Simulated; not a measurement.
# Sn3B2O6MgZr2Pd2, r2SCAN: a self-consistent calculation at fixed positions

Program: an electronic-structure code (development build), plane waves with its own PAW datasets. The cell is a stack of two films. It was generated, and needn't be a real material.

## Input

Lengths are in Å, energies in eV and positions fractional. Keys for the starting density, mixing and convergence are left out.

```yaml
crystal:
  lattice:
    - [4.522623, 0.001468, -0.000878]
    - [0.00192, 5.898811, -0.006782]
    - [-0.001661, -0.009818, 8.541152]
  atoms:
    - { symbol: Sn, position: [0.03654, 0.632737, 0.273611] }
    - { symbol: B, position: [0.536129, 0.521677, 0.047309] }
    - { symbol: B, position: [0.046156, 0.104711, 0.076622] }
    - { symbol: O, position: [0.179733, 0.317145, 0.344606] }
    - { symbol: O, position: [0.695654, 0.498045, 0.164143] }
    - { symbol: O, position: [0.271049, 0.566751, 0.046971] }
    - { symbol: O, position: [0.890422, 0.966172, 0.173948] }
    - { symbol: O, position: [0.426736, 0.81747, 0.337459] }
    - { symbol: O, position: [0.320678, 0.046307, 0.064346] }
    - { symbol: Mg, position: [0.563031, 0.121517, 0.253554] }
    - { symbol: Zr, position: [0.316469, 0.769148, 0.552783] }
    - { symbol: Zr, position: [0.835868, 0.294431, 0.838867] }
    - { symbol: Sn, position: [0.820244, 0.004512, 0.574793] }
    - { symbol: Sn, position: [0.337001, 0.533556, 0.830792] }
    - { symbol: Pd, position: [0.326483, 0.274264, 0.58603] }
    - { symbol: Pd, position: [0.823141, 0.769464, 0.855682] }
kpoints:
  mp_grid: { grid: [4, 3, 2], shift: [0.0, 0.5, 0.5] }
magnetization:
  spin_polarized: false
scf:
  occupations: { method: fermi_dirac, width: 0.0436 }
  lower_state_search: "off"
hamiltonian:
  pseudopotentials: { kind: paw }
  xc: r2scan
basis:
  ecutwfc: 500
```

## Result

- Free energy: -46126.0704 eV per cell, -2882.8794 eV per atom (its zero depends on the PAW datasets)
- Energy extrapolated to zero smearing: -46126.0551 eV per cell
- Valence electrons: 154
- k-points at the start of the run: 12
- Spin: not polarised

Electrons near each atom are the smooth valence density's integral over a sphere (radii in Å: Sn 1.40, B 1.15, O 0.95, Mg 1.40, Zr 1.40, Pd 1.40). The spheres may overlap, only waves up to 11 Å⁻¹ are summed, and the values aren't ionic charges.

| Atom | Electrons |
|---|---|
| Sn 1 | 12.45 |
| B 2 | 6.03 |
| B 3 | 4.87 |
| O 4 | 5.63 |
| O 5 | 6.07 |
| O 6 | 6.16 |
| O 7 | 5.94 |
| O 8 | 5.78 |
| O 9 | 5.92 |
| Mg 10 | 9.64 |
| Zr 11 | 10.43 |
| Zr 12 | 10.14 |
| Sn 13 | 12.61 |
| Sn 14 | 13.20 |
| Pd 15 | 17.41 |
| Pd 16 | 17.37 |

Long-wave Fourier components of the smooth valence density, as its integral over the cell times exp(-iG·r), in electrons:

| h k l | d, Å | Re | Im |
|---|---|---|---|
| 0 0 1 | 8.541 | -0.74 | 3.96 |
| 0 1 0 | 5.899 | -3.28 | 5.67 |
| 0 1 -1 | 4.859 | -15.0 | 15.8 |
| 0 1 1 | 4.848 | -12.9 | 4.27 |
| 1 0 0 | 4.523 | -0.90 | -7.98 |
| 0 0 2 | 4.271 | -10.4 | -1.38 |
| 1 0 -1 | 3.998 | 10.8 | 15.2 |
| 1 0 1 | 3.996 | 1.06 | 15.1 |
| 1 1 0 | 3.590 | -5.96 | 29.1 |
| 1 -1 0 | 3.588 | 9.90 | 9.29 |
| 0 1 -2 | 3.463 | 26.0 | 12.5 |
| 0 1 2 | 3.455 | -7.82 | -20.2 |
| 1 1 -1 | 3.312 | 10.2 | -11.9 |
| 1 -1 1 | 3.309 | -8.99 | 14.4 |

This state isn't known to be the ground state.
